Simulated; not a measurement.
# Mo4, PBE: a self-consistent calculation at fixed positions

Program: an electronic-structure code (development build), plane waves with its own PAW datasets. The cell is a known structure type with other elements put in, at an estimated volume. It was generated, and needn't be a real material.

## Input

Lengths are in Å, energies in eV and positions fractional. Keys for the starting density, mixing and convergence are left out.

```yaml
crystal:
  lattice:
    - [7.26595632, 0.0, 0.0]
    - [0.0, 7.4973499, 0.0]
    - [0.0, 0.0, 3.82497551]
  atoms:
    - { symbol: Mo, position: [0.25, 0.032, 0.062] }
    - { symbol: Mo, position: [0.25, 0.532, 0.938] }
    - { symbol: Mo, position: [0.75, 0.968, 0.938] }
    - { symbol: Mo, position: [0.75, 0.468, 0.062] }
  symmetry: { detect: false, time_reversal: true }
kpoints:
  mp_grid: { grid: [3, 3, 5], shift: [0.5, 0.0, 0.5] }
magnetization:
  spin_polarized: true
scf:
  occupations: { method: fermi_dirac }
  lower_state_search: "off"
hamiltonian:
  pseudopotentials: { kind: paw }
  xc: pbe
basis:
  ecutwfc: 420
```

## Result

- Free energy: -19804.4407 eV per cell, -4951.1102 eV per atom (its zero depends on the PAW datasets)
- Energy extrapolated to zero smearing: -19804.4108 eV per cell
- Valence electrons: 56
- k-points at the start of the run: 23
- Spin: collinear
- Total spin moment of the cell: about 0.0 μB

Electrons near each atom are the smooth valence density's integral over a sphere (radii in Å: Mo 1.40). The spheres may overlap, only waves up to 11 Å⁻¹ are summed, and the values aren't ionic charges. The spin moments are the program's own, from other spheres that don't overlap.

| Atom | Electrons | Spin moment, μB |
|---|---|---|
| Mo 1 | 12.07 | 4.23 |
| Mo 2 | 12.07 | -4.23 |
| Mo 3 | 12.07 | -4.23 |
| Mo 4 | 12.07 | 4.23 |

Long-wave Fourier components of the smooth valence density, as its integral over the cell times exp(-iG·r), in electrons:

| h k l | d, Å | Re | Im |
|---|---|---|---|
| 0 0 1 | 3.825 | 34.9 | 0.00 |
| 0 2 0 | 3.749 | 34.0 | 0.00 |
| 2 0 0 | 3.633 | -36.0 | 0.00 |
| 0 1 1 | 3.407 | -2.59 | 0.00 |
| 0 1 -1 | 3.407 | 2.59 | 0.00 |
| 1 2 0 | 3.331 | -13.1 | 0.00 |
| 1 -2 0 | 3.331 | 13.1 | 0.00 |
| 1 1 1 | 3.085 | -11.8 | 0.00 |
| 1 1 -1 | 3.085 | 11.8 | 0.00 |
| 1 -1 1 | 3.085 | -11.8 | 0.00 |
| 1 -1 -1 | 3.085 | 11.8 | 0.00 |
| 0 2 1 | 2.677 | 23.4 | 0.00 |
| 0 2 -1 | 2.677 | 23.4 | 0.00 |
| 2 0 1 | 2.634 | -25.0 | 0.00 |

This state isn't known to be the ground state.
